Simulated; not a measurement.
# Fe2BO6, a composed functional: a self-consistent calculation at fixed positions

Program: an electronic-structure code (development build), plane waves with its own PAW datasets. The cell is a crystal's, with a point defect. It was generated, and needn't be a real material.

## Input

Lengths are in Å, energies in eV and positions fractional. Keys for the starting density, mixing and convergence are left out.

```yaml
crystal:
  lattice:
    - [4.618623, 0.026957, -0.00189]
    - [-2.285966, 4.013371, 0.022666]
    - [-0.017537, -2.658379, 4.722652]
  atoms:
    - { symbol: Fe, position: [0.031775, 0.027483, 0.00865] }
    - { symbol: Fe, position: [0.49918, 0.003683, 0.510324] }
    - { symbol: B, position: [0.213827, 0.481738, 0.764114] }
    - { symbol: O, position: [0.580456, 0.537124, 0.774736] }
    - { symbol: O, position: [0.283017, 0.849271, 0.779859] }
    - { symbol: O, position: [0.976632, 0.215192, 0.770335] }
    - { symbol: O, position: [0.453327, 0.534367, 0.26235] }
    - { symbol: O, position: [0.723356, 0.175163, 0.24168] }
    - { symbol: O, position: [0.017568, 0.779475, 0.236571] }
kpoints:
  mp_grid: { grid: [5, 5, 4], shift: [0.5, 0.0, 0.5] }
magnetization:
  spin_polarized: false
scf:
  occupations: { method: cold, width: 0.0337 }
  lower_state_search: "off"
hamiltonian:
  pseudopotentials: { kind: paw }
  xc:
    exchange: { pbe: { weight: 1.0, kappa: 0.732, mu: 0.1041 } }
    correlation: lda
total_charge: 1
basis:
  ecutwfc: 420
```

## Result

- Free energy: -12475.7759 eV per cell, -1386.1973 eV per atom (its zero depends on the PAW datasets)
- Energy extrapolated to zero smearing: -12475.7761 eV per cell
- Valence electrons: 70
- k-points at the start of the run: 50
- Spin: not polarised

Electrons near each atom are the smooth valence density's integral over a sphere (radii in Å: Fe 1.40, B 1.15, O 0.95). The spheres may overlap, only waves up to 11 Å⁻¹ are summed, and the values aren't ionic charges.

| Atom | Electrons |
|---|---|
| Fe 1 | 16.09 |
| Fe 2 | 15.76 |
| B 3 | 4.96 |
| O 4 | 5.58 |
| O 5 | 5.66 |
| O 6 | 5.99 |
| O 7 | 5.34 |
| O 8 | 5.30 |
| O 9 | 5.29 |

Long-wave Fourier components of the smooth valence density, as its integral over the cell times exp(-iG·r), in electrons:

| h k l | d, Å | Re | Im |
|---|---|---|---|
| 0 0 1 | 4.737 | 2.98 | 1.99 |
| 1 0 0 | 3.879 | -0.95 | -2.89 |
| 0 1 -1 | 3.863 | -1.15 | -0.90 |
| 1 -1 0 | 3.844 | 0.40 | 1.41 |
| 0 1 0 | 3.520 | 20.2 | -0.82 |
| 1 0 -1 | 3.496 | 18.8 | -1.71 |
| 1 -1 1 | 3.467 | 19.4 | -1.22 |
| 1 0 1 | 2.670 | 25.6 | -2.96 |
| 1 -1 -1 | 2.660 | 23.4 | 0.50 |
| 0 1 -2 | 2.650 | 23.9 | 0.58 |
| 0 0 2 | 2.369 | -2.55 | 0.85 |
| 0 1 1 | 2.334 | 1.06 | -1.31 |
| 1 1 -1 | 2.333 | 6.06 | -2.07 |
| 1 0 -2 | 2.317 | -0.75 | -0.95 |

This state isn't known to be the ground state.
